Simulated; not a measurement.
# F8S8, a composed functional: a self-consistent calculation at fixed positions

Program: an electronic-structure code (development build), plane waves with its own PAW datasets. The cell is a known structure type with other elements put in, at an estimated volume. It was generated, and needn't be a real material.

## Input

Lengths are in Å, energies in eV and positions fractional. Keys for the starting density, mixing and convergence are left out.

```yaml
crystal:
  lattice:
    - [-7.461279, 0.0, 2.056473]
    - [0.0, 0.0, 4.112946]
    - [0.0, 9.229424, 2.056473]
  atoms:
    - { symbol: F, position: [0.53652, 0.37423, 0.67122] }
    - { symbol: F, position: [0.46348, 0.58197, 0.32878] }
    - { symbol: F, position: [0.96348, 0.16075, 0.17122] }
    - { symbol: F, position: [0.03652, 0.29545, 0.82878] }
    - { symbol: S, position: [0.46616, 0.07081, 0.81382] }
    - { symbol: S, position: [0.53384, 0.35079, 0.18618] }
    - { symbol: S, position: [0.03384, 0.78697, 0.31382] }
    - { symbol: S, position: [0.96616, 0.13463, 0.68618] }
    - { symbol: F, position: [0.76532, 0.86396, 0.99396] }
    - { symbol: F, position: [0.23468, 0.62324, 0.00604] }
    - { symbol: F, position: [0.73468, 0.87928, 0.49396] }
    - { symbol: F, position: [0.26532, 0.10792, 0.50604] }
    - { symbol: S, position: [0.64796, 0.74351, 0.86502] }
    - { symbol: S, position: [0.35204, 0.25649, 0.13498] }
    - { symbol: S, position: [0.85204, 0.64147, 0.36502] }
    - { symbol: S, position: [0.14796, 0.85853, 0.63498] }
kpoints:
  mp_grid: { grid: [3, 5, 2], shift: [0.5, 0.0, 0.5] }
magnetization:
  spin_polarized: false
scf:
  occupations: { method: fermi_dirac }
  lower_state_search: "off"
hamiltonian:
  pseudopotentials: { kind: paw }
  xc: { exchange: r2scan, correlation: pbe }
basis:
  ecutwfc: 500
```

## Result

- Free energy: -13712.0392 eV per cell, -857.0025 eV per atom (its zero depends on the PAW datasets)
- Energy extrapolated to zero smearing: -13712.0392 eV per cell
- Valence electrons: 104
- k-points at the start of the run: 15
- Spin: not polarised

Electrons near each atom are the smooth valence density's integral over a sphere (radii in Å: F 0.96, S 1.32). The spheres may overlap, only waves up to 11 Å⁻¹ are summed, and the values aren't ionic charges.

| Atom | Electrons |
|---|---|
| F 1 | 6.70 |
| F 2 | 6.70 |
| F 3 | 6.70 |
| F 4 | 6.70 |
| S 5 | 6.10 |
| S 6 | 6.10 |
| S 7 | 6.10 |
| S 8 | 6.10 |
| F 9 | 6.70 |
| F 10 | 6.70 |
| F 11 | 6.70 |
| F 12 | 6.70 |
| S 13 | 6.11 |
| S 14 | 6.11 |
| S 15 | 6.11 |
| S 16 | 6.11 |

Long-wave Fourier components of the smooth valence density, as its integral over the cell times exp(-iG·r), in electrons:

| h k l | d, Å | Re | Im |
|---|---|---|---|
| 1 0 1 | 5.802 | 0.38 | 0.00 |
| 1 0 -1 | 5.802 | 0.38 | 0.00 |
| 0 0 2 | 4.615 | -1.74 | 0.00 |
| 1 0 2 | 3.925 | -6.05 | 0.00 |
| 1 0 -2 | 3.925 | 6.05 | 0.00 |
| 0 1 0 | 3.877 | 4.72 | -1.09 |
| 0 1 1 | 3.877 | 1.09 | 4.72 |
| 1 1 0 | 3.877 | 1.09 | 4.72 |
| 1 1 1 | 3.877 | 4.72 | -1.09 |
| 2 0 0 | 3.731 | 6.79 | 0.00 |
| 2 0 1 | 3.459 | 13.2 | 0.00 |
| 2 0 -1 | 3.459 | -13.2 | 0.00 |
| 0 1 2 | 3.333 | -6.05 | 10.6 |
| 0 1 -1 | 3.333 | -10.6 | -6.05 |

This state isn't known to be the ground state.
